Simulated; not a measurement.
# Pd2Cl4, PBE: a self-consistent calculation at fixed positions

Program: an electronic-structure code (development build), plane waves with its own PAW datasets. The cell is disordered. It was generated, and needn't be a real material.

## Input

Lengths are in Å, energies in eV and positions fractional. Keys for the starting density, mixing and convergence are left out.

```yaml
crystal:
  lattice:
    - [5.326567, -0.646264, -0.417867]
    - [0.262417, 5.917914, 0.283053]
    - [1.638239, -0.177161, 4.623217]
  atoms:
    - { symbol: Pd, position: [0.285842, 0.499642, 0.065259] }
    - { symbol: Pd, position: [0.741976, 0.62612, 0.472439] }
    - { symbol: Cl, position: [0.240496, 0.84028, 0.581872] }
    - { symbol: Cl, position: [0.115053, 0.000809, 0.114199] }
    - { symbol: Cl, position: [0.651089, 0.901731, 0.991077] }
    - { symbol: Cl, position: [0.800467, 0.338966, 0.957787] }
kpoints:
  mp_grid: { grid: [4, 3, 4], shift: [0.0, 0.0, 0.0] }
magnetization:
  spin_polarized: false
scf:
  occupations: { method: fermi_dirac }
  lower_state_search: "off"
hamiltonian:
  pseudopotentials: { kind: paw }
  xc: pbe
basis:
  ecutwfc: 420
```

## Result

- Free energy: -18260.2471 eV per cell, -3043.3745 eV per atom (its zero depends on the PAW datasets)
- Energy extrapolated to zero smearing: -18260.0530 eV per cell
- Valence electrons: 64
- k-points at the start of the run: 26
- Spin: not polarised

Electrons near each atom are the smooth valence density's integral over a sphere (radii in Å: Pd 1.40, Cl 1.28). The spheres may overlap, only waves up to 11 Å⁻¹ are summed, and the values aren't ionic charges.

| Atom | Electrons |
|---|---|
| Pd 1 | 16.73 |
| Pd 2 | 16.72 |
| Cl 3 | 6.00 |
| Cl 4 | 5.99 |
| Cl 5 | 6.01 |
| Cl 6 | 6.03 |

Long-wave Fourier components of the smooth valence density, as its integral over the cell times exp(-iG·r), in electrons:

| h k l | d, Å | Re | Im |
|---|---|---|---|
| 0 1 0 | 5.905 | -16.3 | 14.6 |
| 1 0 0 | 5.174 | -1.22 | 0.94 |
| 0 0 1 | 4.732 | 8.64 | -7.62 |
| 1 -1 0 | 4.076 | 8.58 | 1.99 |
| 1 0 1 | 4.068 | -5.21 | -16.7 |
| 0 1 1 | 3.779 | 0.12 | -9.03 |
| 1 1 0 | 3.730 | -0.30 | -3.86 |
| 0 1 -1 | 3.612 | -1.10 | -18.1 |
| 1 -1 1 | 3.398 | -2.41 | 15.3 |
| 1 1 1 | 3.304 | 11.9 | 18.8 |
| 1 0 -1 | 3.107 | 2.37 | -14.5 |
| 0 2 0 | 2.953 | 12.9 | -2.26 |
| 1 -1 -1 | 2.850 | -7.42 | 25.8 |
| 1 -2 0 | 2.669 | -9.66 | -11.4 |

This state isn't known to be the ground state.
